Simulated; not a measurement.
# Sb8Th4, PBE: a self-consistent calculation at fixed positions

Program: an electronic-structure code (development build), plane waves with its own PAW datasets. The cell is strained, with displaced atoms. It was generated, and needn't be a real material.

## Input

Lengths are in Å, energies in eV and positions fractional. Keys for the starting density, mixing and convergence are left out.

```yaml
crystal:
  lattice:
    - [8.734401, 0.046429, -0.148855]
    - [0.023215, 4.458718, -0.050663]
    - [4.210378, -0.083535, 8.996595]
  atoms:
    - { symbol: Sb, position: [0.987141, 0.987823, 0.994054] }
    - { symbol: Sb, position: [0.494279, 0.983697, 0.995284] }
    - { symbol: Sb, position: [0.233398, 0.452675, 0.014097] }
    - { symbol: Sb, position: [0.745496, 0.487512, 0.005958] }
    - { symbol: Th, position: [0.346795, 0.449381, 0.300049] }
    - { symbol: Th, position: [0.863022, 0.501904, 0.277926] }
    - { symbol: Th, position: [0.393436, 0.995249, 0.726459] }
    - { symbol: Th, position: [0.885846, 0.005221, 0.715818] }
    - { symbol: Sb, position: [0.180763, 0.482428, 0.636803] }
    - { symbol: Sb, position: [0.681592, 0.550615, 0.629646] }
    - { symbol: Sb, position: [0.058947, 0.994702, 0.359216] }
    - { symbol: Sb, position: [0.570852, 0.997768, 0.359697] }
kpoints:
  mp_grid: { grid: [3, 4, 2], shift: [0.5, 0.0, 0.5] }
magnetization:
  spin_polarized: false
scf:
  occupations: { method: fermi_dirac }
  lower_state_search: "off"
hamiltonian:
  pseudopotentials: { kind: paw }
  xc: pbe
basis:
  ecutwfc: 420
```

## Result

- Free energy: -104819.1142 eV per cell, -8734.9262 eV per atom (its zero depends on the PAW datasets)
- Energy extrapolated to zero smearing: -104819.0245 eV per cell
- Valence electrons: 168
- k-points at the start of the run: 12
- Spin: not polarised

Electrons near each atom are the smooth valence density's integral over a sphere (radii in Å: Sb 1.40, Th 1.40). The spheres may overlap, only waves up to 11 Å⁻¹ are summed, and the values aren't ionic charges.

| Atom | Electrons |
|---|---|
| Sb 1 | 13.13 |
| Sb 2 | 13.11 |
| Sb 3 | 13.12 |
| Sb 4 | 13.11 |
| Th 5 | 8.53 |
| Th 6 | 8.56 |
| Th 7 | 8.53 |
| Th 8 | 8.52 |
| Sb 9 | 13.27 |
| Sb 10 | 13.29 |
| Sb 11 | 13.30 |
| Sb 12 | 13.25 |

Long-wave Fourier components of the smooth valence density, as its integral over the cell times exp(-iG·r), in electrons:

| h k l | d, Å | Re | Im |
|---|---|---|---|
| 0 0 1 | 9.065 | 10.4 | -1.36 |
| 1 0 0 | 7.973 | 1.98 | 1.40 |
| 1 0 1 | 7.763 | 0.83 | -1.10 |
| 1 0 -1 | 5.050 | 1.09 | 1.47 |
| 1 0 2 | 4.891 | 0.02 | -0.01 |
| 0 0 2 | 4.533 | 13.8 | -0.05 |
| 0 1 0 | 4.458 | 1.41 | -1.43 |
| 2 0 1 | 4.365 | -0.03 | 1.06 |
| 0 1 -1 | 4.037 | 4.79 | 3.88 |
| 2 0 0 | 3.986 | 0.07 | -9.41 |
| 0 1 1 | 3.965 | -1.80 | -10.9 |
| 1 1 0 | 3.923 | -9.33 | 0.01 |
| 2 0 2 | 3.881 | -3.47 | 14.1 |
| 1 -1 1 | 3.867 | -5.04 | -0.45 |

This state isn't known to be the ground state.
